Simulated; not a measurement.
# Mg4Te8, r2SCAN: a self-consistent calculation at fixed positions

Program: an electronic-structure code (development build), plane waves with its own PAW datasets. The cell is a known structure type with other elements put in, at an estimated volume. It was generated, and needn't be a real material.

## Input

Lengths are in Å, energies in eV and positions fractional. Keys for the starting density, mixing and convergence are left out.

```yaml
crystal:
  lattice:
    - [3.113352, 5.392483, 0.0]
    - [-3.113352, 5.392483, 0.0]
    - [0.0, 0.0, 10.252902]
  atoms:
    - { symbol: Mg, position: [0.33333, 0.33334, 0.06681] }
    - { symbol: Mg, position: [0.66667, 0.66666, 0.56681] }
    - { symbol: Mg, position: [0.33333, 0.33334, 0.43319] }
    - { symbol: Mg, position: [0.66667, 0.66666, 0.93319] }
    - { symbol: Te, position: [0.0, 0.0, 0.0] }
    - { symbol: Te, position: [0.0, 0.0, 0.5] }
    - { symbol: Te, position: [0.33977, 0.83011, 0.25] }
    - { symbol: Te, position: [0.16988, 0.16989, 0.75] }
    - { symbol: Te, position: [0.83012, 0.33976, 0.25] }
    - { symbol: Te, position: [0.66023, 0.16989, 0.75] }
    - { symbol: Te, position: [0.83012, 0.83011, 0.25] }
    - { symbol: Te, position: [0.16988, 0.66024, 0.75] }
kpoints:
  mp_grid: { grid: [4, 4, 2], shift: [0.0, 0.0, 0.0] }
magnetization:
  spin_polarized: false
scf:
  occupations: { method: fermi_dirac, width: 0.0422 }
  lower_state_search: "off"
hamiltonian:
  pseudopotentials: { kind: paw }
  xc: r2scan
basis:
  ecutwfc: 500
```

## Result

- Free energy: -63658.0518 eV per cell, -5304.8376 eV per atom (its zero depends on the PAW datasets)
- Energy extrapolated to zero smearing: -63658.0161 eV per cell
- Valence electrons: 168
- k-points at the start of the run: 8
- Spin: not polarised

Electrons near each atom are the smooth valence density's integral over a sphere (radii in Å: Mg 1.40, Te 1.40). The spheres may overlap, only waves up to 11 Å⁻¹ are summed, and the values aren't ionic charges.

| Atom | Electrons |
|---|---|
| Mg 1 | 8.58 |
| Mg 2 | 8.58 |
| Mg 3 | 8.58 |
| Mg 4 | 8.58 |
| Te 5 | 14.04 |
| Te 6 | 14.04 |
| Te 7 | 14.03 |
| Te 8 | 14.03 |
| Te 9 | 14.03 |
| Te 10 | 14.03 |
| Te 11 | 14.03 |
| Te 12 | 14.03 |

Long-wave Fourier components of the smooth valence density, as its integral over the cell times exp(-iG·r), in electrons:

| h k l | d, Å | Re | Im |
|---|---|---|---|
| 0 1 0 | 5.393 | 20.6 | 0.00 |
| 1 0 0 | 5.393 | 20.6 | 0.00 |
| 1 1 0 | 5.393 | 20.6 | 0.00 |
| 0 0 2 | 5.127 | -29.2 | 0.00 |
| 0 1 1 | 4.773 | 11.1 | 0.00 |
| 0 1 -1 | 4.773 | -11.1 | 0.00 |
| 1 0 1 | 4.773 | 11.1 | 0.00 |
| 1 0 -1 | 4.773 | -11.1 | 0.00 |
| 1 1 1 | 4.773 | -11.1 | 0.00 |
| 1 1 -1 | 4.773 | 11.1 | 0.00 |
| 0 1 2 | 3.715 | 2.55 | 0.00 |
| 0 1 -2 | 3.715 | 2.55 | 0.00 |
| 1 0 2 | 3.715 | 2.55 | 0.00 |
| 1 0 -2 | 3.715 | 2.55 | 0.00 |

This state isn't known to be the ground state.
